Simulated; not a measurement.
# P2O8Yb2, r2SCAN: a self-consistent calculation at fixed positions

Program: an electronic-structure code (development build), plane waves with its own PAW datasets. The cell matches entry 1529050 of the Crystallography Open Database, at 1.022 times its volume per atom.

## Input

Lengths are in Å, energies in eV and positions fractional. Keys for the starting density, mixing and convergence are left out.

```yaml
crystal:
  lattice:
    - [0.0, 4.523092, 0.0]
    - [4.523092, 0.0, 0.0]
    - [2.261546, 2.261546, -5.212987]
  atoms:
    - { symbol: P, position: [0.375, 0.125, 0.75] }
    - { symbol: P, position: [0.625, 0.875, 0.25] }
    - { symbol: O, position: [0.1554, 0.8286, 0.84] }
    - { symbol: O, position: [0.3286, 0.0046, 0.34] }
    - { symbol: O, position: [0.5046, 0.3314, 0.84] }
    - { symbol: O, position: [0.8314, 0.6554, 0.34] }
    - { symbol: O, position: [0.8446, 0.1714, 0.16] }
    - { symbol: O, position: [0.6714, 0.9954, 0.66] }
    - { symbol: O, position: [0.4954, 0.6686, 0.16] }
    - { symbol: O, position: [0.1686, 0.3446, 0.66] }
    - { symbol: Yb, position: [0.875, 0.625, 0.75] }
    - { symbol: Yb, position: [0.125, 0.375, 0.25] }
kpoints:
  mp_grid: { grid: [4, 4, 4], shift: [0.0, 0.0, 0.0] }
magnetization:
  spin_polarized: false
scf:
  occupations: { method: fermi_dirac }
  lower_state_search: standard
hamiltonian:
  pseudopotentials: { kind: paw }
  xc: r2scan
basis:
  ecutwfc: 500
```

## Result

- Free energy: -33680.9986 eV per cell, -2806.7499 eV per atom (its zero depends on the PAW datasets)
- Energy extrapolated to zero smearing: -33680.7690 eV per cell
- Valence electrons: 106
- k-points at the start of the run: 14
- Spin: not polarised

Electrons near each atom are the smooth valence density's integral over a sphere (radii in Å: P 1.39, O 0.95, Yb 1.40). The spheres may overlap, only waves up to 11 Å⁻¹ are summed, and the values aren't ionic charges.

| Atom | Electrons |
|---|---|
| P 1 | 11.55 |
| P 2 | 11.55 |
| O 3 | 6.19 |
| O 4 | 6.19 |
| O 5 | 6.19 |
| O 6 | 6.19 |
| O 7 | 6.19 |
| O 8 | 6.19 |
| O 9 | 6.19 |
| O 10 | 6.19 |
| Yb 11 | 23.26 |
| Yb 12 | 23.26 |

Long-wave Fourier components of the smooth valence density, as its integral over the cell times exp(-iG·r), in electrons:

| h k l | d, Å | Re | Im |
|---|---|---|---|
| 0 1 0 | 4.149 | -18.9 | 0.00 |
| 0 1 1 | 4.149 | -18.9 | 0.00 |
| 1 0 0 | 4.149 | 18.9 | 0.00 |
| 1 0 1 | 4.149 | -18.9 | 0.00 |
| 0 1 2 | 2.756 | 12.3 | 0.00 |
| 0 1 -1 | 2.756 | 12.3 | 0.00 |
| 1 0 2 | 2.756 | -12.3 | 0.00 |
| 1 0 -1 | 2.756 | 12.3 | 0.00 |
| 1 1 0 | 2.726 | -33.1 | 0.00 |
| 1 1 2 | 2.726 | 33.1 | 0.00 |
| 1 -1 1 | 2.726 | 33.1 | 0.00 |
| 1 -1 -1 | 2.726 | -33.1 | 0.00 |
| 0 0 2 | 2.607 | -46.5 | 0.00 |
| 0 2 1 | 2.261 | 4.83 | 0.00 |

This state isn't known to be the ground state.
